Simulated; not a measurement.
# S2Si2La2, r2SCAN: a self-consistent calculation at fixed positions

Program: an electronic-structure code (development build), plane waves with its own PAW datasets. The cell is a known structure type with other elements put in, then strained and with its atoms displaced. It was generated, and needn't be a real material.

## Input

Lengths are in Å, energies in eV and positions fractional. Keys for the starting density, mixing and convergence are left out.

```yaml
crystal:
  lattice:
    - [3.776353, -0.038696, -0.002292]
    - [-0.038696, 3.678934, -0.052343]
    - [-0.00521, -0.118967, 8.708814]
  atoms:
    - { symbol: S, position: [0.001032, 0.530854, 0.635895] }
    - { symbol: S, position: [0.495392, 0.040661, 0.374515] }
    - { symbol: Si, position: [0.979689, 0.010333, 0.006235] }
    - { symbol: Si, position: [0.492643, 0.500976, 0.984268] }
    - { symbol: La, position: [0.985522, 0.495619, 0.279736] }
    - { symbol: La, position: [0.519351, 0.970116, 0.727597] }
kpoints:
  mp_grid: { grid: [5, 5, 2], shift: [0.0, 0.5, 0.5] }
magnetization:
  spin_polarized: false
scf:
  occupations: { method: fermi_dirac, width: 0.1372 }
  lower_state_search: "off"
hamiltonian:
  pseudopotentials: { kind: paw }
  xc: r2scan
basis:
  ecutwfc: 500
```

## Result

- Free energy: -15625.8408 eV per cell, -2604.3068 eV per atom (its zero depends on the PAW datasets)
- Energy extrapolated to zero smearing: -15625.7461 eV per cell
- Valence electrons: 42
- k-points at the start of the run: 25
- Spin: not polarised

Electrons near each atom are the smooth valence density's integral over a sphere (radii in Å: S 1.32, Si 1.40, La 1.40). The spheres may overlap, only waves up to 11 Å⁻¹ are summed, and the values aren't ionic charges.

| Atom | Electrons |
|---|---|
| S 1 | 5.58 |
| S 2 | 5.56 |
| Si 3 | 3.34 |
| Si 4 | 3.34 |
| La 5 | 8.38 |
| La 6 | 8.46 |

Long-wave Fourier components of the smooth valence density, as its integral over the cell times exp(-iG·r), in electrons:

| h k l | d, Å | Re | Im |
|---|---|---|---|
| 0 0 1 | 8.706 | -3.71 | 0.54 |
| 0 0 2 | 4.353 | -8.67 | 0.87 |
| 1 0 0 | 3.776 | -0.02 | 1.24 |
| 0 1 0 | 3.677 | -0.11 | 0.55 |
| 1 0 -1 | 3.466 | 0.12 | 5.24 |
| 1 0 1 | 3.462 | -0.27 | -5.12 |
| 0 1 -1 | 3.422 | 2.30 | -4.71 |
| 0 1 1 | 3.354 | -2.00 | 4.50 |
| 0 0 3 | 2.902 | 9.20 | -0.48 |
| 1 0 -2 | 2.855 | -0.27 | 2.26 |
| 1 0 2 | 2.850 | -0.14 | -3.55 |
| 0 1 -2 | 2.849 | -1.07 | -2.84 |
| 0 1 2 | 2.771 | 1.52 | 1.38 |
| 1 -1 0 | 2.662 | -8.99 | -0.10 |

This state isn't known to be the ground state.
